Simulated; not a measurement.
# VF6Rb2, PBE +U: a self-consistent calculation at fixed positions

Program: an electronic-structure code (development build), plane waves with its own PAW datasets. The cell is a known structure type with other elements put in, at an estimated volume. It was generated, and needn't be a real material.

## Input

Lengths are in Å, energies in eV and positions fractional. Keys for the starting density, mixing and convergence are left out.

```yaml
crystal:
  lattice:
    - [3.031221, 5.250225, 0.0]
    - [-3.031221, 5.250225, 0.0]
    - [0.0, 0.0, 4.793912]
  atoms:
    - { symbol: V, position: [0.0, 0.0, 0.0] }
    - { symbol: F, position: [0.156, 0.688, 0.202] }
    - { symbol: F, position: [0.156, 0.156, 0.202] }
    - { symbol: F, position: [0.688, 0.156, 0.202] }
    - { symbol: F, position: [0.844, 0.312, 0.798] }
    - { symbol: F, position: [0.312, 0.844, 0.798] }
    - { symbol: F, position: [0.844, 0.844, 0.798] }
    - { symbol: Rb, position: [0.33333, 0.33334, 0.669] }
    - { symbol: Rb, position: [0.66667, 0.66666, 0.331] }
kpoints:
  mp_grid: { grid: [4, 4, 4], shift: [0.0, 0.0, 0.0] }
magnetization:
  spin_polarized: true
scf:
  occupations: { method: fermi_dirac }
hamiltonian:
  pseudopotentials: { kind: paw }
  xc: pbe
  hubbard:
    projectors: all-electron-ortho-atomic
    sites: [{ species: V, l: d, u_eff: 3.47 }]
    double_counting: amf
basis:
  ecutwfc: 420
```

## Result

- Free energy: -14307.7714 eV per cell, -1589.7524 eV per atom (its zero depends on the PAW datasets)
- Energy extrapolated to zero smearing: -14307.7713 eV per cell
- Valence electrons: 73
- k-points at the start of the run: 13
- Spin: collinear
- Total spin moment of the cell: about 1.0 μB

Electrons near each atom are the smooth valence density's integral over a sphere (radii in Å: V 1.40, F 0.96, Rb 1.40). The spheres may overlap, only waves up to 11 Å⁻¹ are summed, and the values aren't ionic charges. The spin moments are the program's own, from other spheres that don't overlap.

| Atom | Electrons | Spin moment, μB |
|---|---|---|
| V 1 | 13.18 | 0.69 |
| F 2 | 6.69 | 0.02 |
| F 3 | 6.69 | 0.02 |
| F 4 | 6.69 | 0.02 |
| F 5 | 6.69 | 0.02 |
| F 6 | 6.69 | 0.02 |
| F 7 | 6.69 | 0.02 |
| Rb 8 | 7.45 | 0.00 |
| Rb 9 | 7.45 | 0.00 |

Eigenvalues of the Hubbard occupation matrices (spin up; spin down):

- V 1 3d: 0.17 0.17 0.29 0.29 0.99; 0.13 0.18 0.18 0.30 0.30

Long-wave Fourier components of the smooth valence density, as the integral over the cell of the density times exp(-iG·r), in electrons:

| h k l | d, Å | Re | Im |
|---|---|---|---|
| 0 1 0 | 5.250 | 13.6 | 0.00 |
| 1 0 0 | 5.250 | 13.6 | 0.00 |
| 1 1 0 | 5.250 | 13.6 | 0.00 |
| 0 0 1 | 4.794 | 15.6 | 0.00 |
| 0 1 1 | 3.540 | 13.2 | 0.00 |
| 0 1 -1 | 3.540 | 14.6 | 0.00 |
| 1 0 1 | 3.540 | 13.2 | 0.00 |
| 1 0 -1 | 3.540 | 14.6 | 0.00 |
| 1 1 1 | 3.540 | 14.6 | 0.00 |
| 1 1 -1 | 3.540 | 13.2 | 0.00 |
| 1 2 0 | 3.031 | 6.01 | 0.00 |
| 1 -1 0 | 3.031 | 6.01 | 0.00 |
| 2 1 0 | 3.031 | 6.01 | 0.00 |
| 0 2 0 | 2.625 | -11.0 | 0.00 |

This state isn't known to be the ground state.
